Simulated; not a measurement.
# Ba2Br2F2, a composed functional: a self-consistent calculation at fixed positions

Program: an electronic-structure code (development build), plane waves with its own PAW datasets. The cell is a known structure type with other elements put in, at an estimated volume, with no exact symmetry. It was generated, and needn't be a real material.

## Input

Lengths are in Å, energies in eV and positions fractional. Keys for the starting density, mixing and convergence are left out.

```yaml
crystal:
  lattice:
    - [4.58924486, 0.01254147, 0.00017349]
    - [0.01254147, 4.62230012, -0.00703327]
    - [0.00028645, -0.01160949, 7.57697478]
  atoms:
    - { symbol: Ba, position: [0.222566, 0.24642, 0.185715] }
    - { symbol: Ba, position: [0.639732, 0.677155, 0.82529] }
    - { symbol: Br, position: [0.194902, 0.260965, 0.666154] }
    - { symbol: Br, position: [0.827286, 0.768373, 0.403393] }
    - { symbol: F, position: [0.727381, 0.162475, 0.97034] }
    - { symbol: F, position: [0.238313, 0.776536, 0.069586] }
kpoints:
  mp_grid: { grid: [4, 4, 3], shift: [0.0, 0.0, 0.5] }
magnetization:
  spin_polarized: false
scf:
  occupations: { method: fermi_dirac, width: 0.0625 }
  lower_state_search: "off"
hamiltonian:
  pseudopotentials: { kind: paw }
  xc:
    exchange: { pbe: { weight: 1.0, kappa: 1.117, mu: 0.2687 } }
    correlation: { pbe: { weight: 1.0, beta: 0.0819 } }
basis:
  ecutwfc: 420
```

## Result

- Free energy: -19256.1423 eV per cell, -3209.3571 eV per atom (its zero depends on the PAW datasets)
- Energy extrapolated to zero smearing: -19256.1423 eV per cell
- Valence electrons: 48
- k-points at the start of the run: 26
- Spin: not polarised

Electrons near each atom are the smooth valence density's integral over a sphere (radii in Å: Ba 1.40, Br 1.40, F 0.96). The spheres may overlap, only waves up to 11 Å⁻¹ are summed, and the values aren't ionic charges.

| Atom | Electrons |
|---|---|
| Ba 1 | 7.37 |
| Ba 2 | 7.37 |
| Br 3 | 6.15 |
| Br 4 | 6.13 |
| F 5 | 6.72 |
| F 6 | 6.74 |

Long-wave Fourier components of the smooth valence density, as its integral over the cell times exp(-iG·r), in electrons:

| h k l | d, Å | Re | Im |
|---|---|---|---|
| 0 0 1 | 7.577 | 11.5 | -0.03 |
| 0 1 0 | 4.622 | 2.18 | 0.25 |
| 1 0 0 | 4.589 | 0.74 | -1.60 |
| 0 1 -1 | 3.951 | 1.90 | 1.57 |
| 0 1 1 | 3.941 | 3.98 | -3.48 |
| 1 0 1 | 3.925 | -10.2 | -4.84 |
| 1 0 -1 | 3.925 | 2.21 | 3.11 |
| 0 0 2 | 3.788 | 2.78 | -1.71 |
| 1 1 0 | 3.266 | -1.34 | -0.22 |
| 1 -1 0 | 3.248 | 3.01 | 2.61 |
| 1 1 -1 | 3.001 | 7.66 | 1.09 |
| 1 1 1 | 2.997 | 13.5 | -0.37 |
| 1 -1 1 | 2.987 | -13.3 | 3.78 |
| 1 -1 -1 | 2.983 | -7.77 | -0.13 |

This state isn't known to be the ground state.
